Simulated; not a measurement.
# Bi2Ba2Se8B2, r2SCAN: a self-consistent calculation at fixed positions

Program: an electronic-structure code (development build), plane waves with its own PAW datasets. The cell is a known structure type with other elements put in, at an estimated volume. It was generated, and needn't be a real material.

## Input

Lengths are in Å, energies in eV and positions fractional. Keys for the starting density, mixing and convergence are left out.

```yaml
crystal:
  lattice:
    - [0.0, 6.469041, 0.0]
    - [7.762497, -3.23452, 0.0]
    - [1.574861, 0.0, -7.669382]
  atoms:
    - { symbol: Bi, position: [0.4535, 0.907, 0.2573] }
    - { symbol: Bi, position: [0.5465, 0.093, 0.7427] }
    - { symbol: Ba, position: [0.81908, 0.63816, 0.69226] }
    - { symbol: Ba, position: [0.18092, 0.36184, 0.30774] }
    - { symbol: Se, position: [0.3411, 0.6822, 0.5497] }
    - { symbol: Se, position: [0.6589, 0.3178, 0.4503] }
    - { symbol: Se, position: [0.9657, 0.9314, 0.3195] }
    - { symbol: Se, position: [0.0343, 0.0686, 0.6805] }
    - { symbol: Se, position: [0.61098, 0.71916, 0.0688] }
    - { symbol: Se, position: [0.89182, 0.28084, 0.9312] }
    - { symbol: Se, position: [0.38902, 0.28084, 0.9312] }
    - { symbol: Se, position: [0.10818, 0.71916, 0.0688] }
    - { symbol: B, position: [0.8969, 0.7938, 0.1556] }
    - { symbol: B, position: [0.1031, 0.2062, 0.8444] }
kpoints:
  mp_grid: { grid: [3, 3, 3], shift: [0.0, 0.0, 0.5] }
magnetization:
  spin_polarized: false
scf:
  occupations: { method: gaussian, width: 0.1186 }
  lower_state_search: "off"
hamiltonian:
  pseudopotentials: { kind: paw }
  xc: r2scan
basis:
  ecutwfc: 500
```

## Result

- Free energy: -80901.6456 eV per cell, -5778.6890 eV per atom (its zero depends on the PAW datasets)
- Energy extrapolated to zero smearing: -80901.6456 eV per cell
- Valence electrons: 184
- k-points at the start of the run: 10
- Spin: not polarised

Electrons near each atom are the smooth valence density's integral over a sphere (radii in Å: Bi 1.40, Ba 1.40, Se 1.40, B 1.15). The spheres may overlap, only waves up to 11 Å⁻¹ are summed, and the values aren't ionic charges.

| Atom | Electrons |
|---|---|
| Bi 1 | 12.70 |
| Bi 2 | 12.70 |
| Ba 3 | 7.30 |
| Ba 4 | 7.30 |
| Se 5 | 15.04 |
| Se 6 | 15.04 |
| Se 7 | 15.35 |
| Se 8 | 15.35 |
| Se 9 | 15.31 |
| Se 10 | 15.31 |
| Se 11 | 15.31 |
| Se 12 | 15.31 |
| B 13 | 3.39 |
| B 14 | 3.39 |

Long-wave Fourier components of the smooth valence density, as its integral over the cell times exp(-iG·r), in electrons:

| h k l | d, Å | Re | Im |
|---|---|---|---|
| 0 0 1 | 7.669 | 9.00 | 0.00 |
| 0 1 0 | 7.604 | 16.3 | 0.00 |
| 0 1 1 | 6.041 | 27.0 | 0.00 |
| 1 0 0 | 5.953 | -0.91 | 0.00 |
| 1 -1 0 | 5.953 | -0.91 | 0.00 |
| 0 1 -1 | 4.927 | -38.7 | 0.00 |
| 1 0 1 | 4.893 | 1.81 | 0.00 |
| 1 -1 -1 | 4.893 | 1.81 | 0.00 |
| 1 0 -1 | 4.533 | 5.89 | 0.00 |
| 1 -1 1 | 4.533 | 5.89 | 0.00 |
| 1 1 0 | 3.990 | 21.2 | 0.00 |
| 1 -2 0 | 3.990 | 21.2 | 0.00 |
| 0 0 2 | 3.835 | 8.67 | 0.00 |
| 0 2 0 | 3.802 | -43.3 | 0.00 |

This state isn't known to be the ground state.
